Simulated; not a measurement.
# F11NaZr2Ag, PBEsol: a self-consistent calculation at fixed positions

Program: an electronic-structure code (development build), plane waves with its own PAW datasets. The cell is strained, with displaced atoms. It was generated, and needn't be a real material.

## Input

Lengths are in Å, energies in eV and positions fractional. Keys for the starting density, mixing and convergence are left out.

```yaml
crystal:
  lattice:
    - [7.560631, 0.159844, 0.131179]
    - [-0.520323, 5.751982, -0.122296]
    - [-2.029923, -2.062241, 5.459527]
  atoms:
    - { symbol: F, position: [0.346171, 0.756467, 0.600289] }
    - { symbol: F, position: [0.648105, 0.250256, 0.417451] }
    - { symbol: F, position: [0.038945, 0.346352, 0.381814] }
    - { symbol: F, position: [0.007256, 0.698686, 0.668267] }
    - { symbol: Na, position: [0.991424, 0.965545, 0.946014] }
    - { symbol: F, position: [0.546676, 0.46882, 0.993242] }
    - { symbol: F, position: [0.397617, 0.281183, 0.545211] }
    - { symbol: F, position: [0.670201, 0.709229, 0.474322] }
    - { symbol: Zr, position: [0.238663, 0.528477, 0.756264] }
    - { symbol: Zr, position: [0.812696, 0.53266, 0.315813] }
    - { symbol: F, position: [0.148131, 0.245289, 0.872266] }
    - { symbol: F, position: [0.864401, 0.71617, 0.155339] }
    - { symbol: F, position: [0.733208, 0.240559, 0.965102] }
    - { symbol: F, position: [0.289325, 0.843199, 0.075611] }
    - { symbol: Ag, position: [0.480893, 0.982411, 0.493079] }
kpoints:
  mp_grid: { grid: [3, 4, 4], shift: [0.0, 0.0, 0.5] }
magnetization:
  spin_polarized: false
scf:
  occupations: { method: fermi_dirac }
  lower_state_search: "off"
hamiltonian:
  pseudopotentials: { kind: paw }
  xc: pbesol
basis:
  ecutwfc: 420
```

## Result

- Free energy: -26070.6186 eV per cell, -1738.0412 eV per atom (its zero depends on the PAW datasets)
- Energy extrapolated to zero smearing: -26070.5377 eV per cell
- Valence electrons: 129
- k-points at the start of the run: 24
- Spin: not polarised

Electrons near each atom are the smooth valence density's integral over a sphere (radii in Å: F 0.96, Na 1.40, Zr 1.40, Ag 1.40). The spheres may overlap, only waves up to 11 Å⁻¹ are summed, and the values aren't ionic charges.

| Atom | Electrons |
|---|---|
| F 1 | 6.72 |
| F 2 | 6.64 |
| F 3 | 6.74 |
| F 4 | 6.81 |
| Na 5 | 8.52 |
| F 6 | 6.67 |
| F 7 | 6.74 |
| F 8 | 6.80 |
| Zr 9 | 9.89 |
| Zr 10 | 11.05 |
| F 11 | 6.66 |
| F 12 | 6.82 |
| F 13 | 6.67 |
| F 14 | 6.68 |
| Ag 15 | 18.28 |

Long-wave Fourier components of the smooth valence density, as its integral over the cell times exp(-iG·r), in electrons:

| h k l | d, Å | Re | Im |
|---|---|---|---|
| 1 0 0 | 7.032 | -8.19 | -0.64 |
| 0 0 1 | 5.453 | -16.7 | 3.23 |
| 0 1 0 | 5.368 | -5.72 | 4.79 |
| 1 0 -1 | 5.349 | -1.03 | -0.97 |
| 0 1 -1 | 4.795 | -2.93 | -4.74 |
| 1 -1 0 | 4.727 | -13.7 | -11.6 |
| 1 1 -1 | 4.265 | 53.3 | -8.57 |
| 1 1 0 | 3.920 | -7.83 | -2.07 |
| 1 -1 1 | 3.715 | 8.41 | 2.31 |
| 1 0 1 | 3.707 | 45.1 | 0.83 |
| 2 0 -1 | 3.611 | -20.4 | -7.42 |
| 2 0 0 | 3.516 | 6.08 | 3.56 |
| 1 -1 -1 | 3.444 | 34.0 | -5.28 |
| 0 1 1 | 3.276 | -1.64 | -1.39 |

This state isn't known to be the ground state.
